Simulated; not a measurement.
# Ca2Br2H2, a composed functional: a self-consistent calculation at fixed positions

Program: an electronic-structure code (development build), plane waves with its own PAW datasets. The cell is a crystal's, with a point defect. It was generated, and needn't be a real material. It carries a charge of -2 e.

## Input

Lengths are in Å, energies in eV and positions fractional. Keys for the starting density, mixing and convergence are left out.

```yaml
crystal:
  lattice:
    - [3.757936, -0.039148, -0.012513]
    - [-0.039148, 3.832976, 0.078549]
    - [-0.025659, 0.161069, 7.743146]
  atoms:
    - { symbol: Ca, position: [0.015243, 0.503906, 0.134922] }
    - { symbol: Br, position: [0.499639, 0.990695, 0.85636] }
    - { symbol: H, position: [0.990663, 0.002767, 0.99989] }
    - { symbol: H, position: [0.5163, 0.501363, 0.998465] }
    - { symbol: Ca, position: [0.002617, 0.499805, 0.654186] }
    - { symbol: Br, position: [0.500974, 0.011542, 0.331138] }
kpoints:
  mp_grid: { grid: [5, 5, 3], shift: [0.0, 0.5, 0.5] }
magnetization:
  spin_polarized: false
scf:
  occupations: { method: gaussian, width: 0.0884 }
  lower_state_search: "off"
hamiltonian:
  pseudopotentials: { kind: paw }
  xc: { exchange: { slater: 0.55, rpw86: 0.45 }, correlation: pbesol }
total_charge: -2
basis:
  ecutwfc: 420
```

## Result

- Free energy: -9072.3061 eV per cell, -1512.0510 eV per atom (its zero depends on the PAW datasets)
- Energy extrapolated to zero smearing: -9072.2969 eV per cell
- Valence electrons: 38
- k-points at the start of the run: 38
- Spin: not polarised

Electrons near each atom are the smooth valence density's integral over a sphere (radii in Å: Ca 1.40, Br 1.40, H 0.66). The spheres may overlap, only waves up to 11 Å⁻¹ are summed, and the values aren't ionic charges.

| Atom | Electrons |
|---|---|
| Ca 1 | 8.80 |
| Br 2 | 6.30 |
| H 3 | 0.69 |
| H 4 | 0.69 |
| Ca 5 | 8.67 |
| Br 6 | 6.22 |

Long-wave Fourier components of the smooth valence density, as the integral over the cell of the density times exp(-iG·r), in electrons:

| h k l | d, Å | Re | Im |
|---|---|---|---|
| 0 0 1 | 7.738 | 3.67 | 0.13 |
| 0 0 2 | 3.869 | -4.62 | -5.70 |
| 0 1 0 | 3.830 | -5.37 | 0.06 |
| 1 0 0 | 3.757 | 5.32 | -0.60 |
| 0 1 1 | 3.490 | -0.43 | -0.37 |
| 1 0 -1 | 3.388 | 0.48 | -0.91 |
| 0 1 -1 | 3.378 | 0.11 | 1.03 |
| 1 0 1 | 3.372 | -0.18 | 0.48 |
| 0 1 2 | 2.780 | 0.75 | 14.6 |
| 1 -1 0 | 2.710 | -13.4 | 0.40 |
| 1 0 -2 | 2.704 | -0.11 | 14.3 |
| 1 0 2 | 2.687 | -1.25 | -13.8 |
| 0 1 -2 | 2.667 | 0.58 | -13.8 |
| 1 1 0 | 2.655 | -13.0 | 0.67 |

This state isn't known to be the ground state.
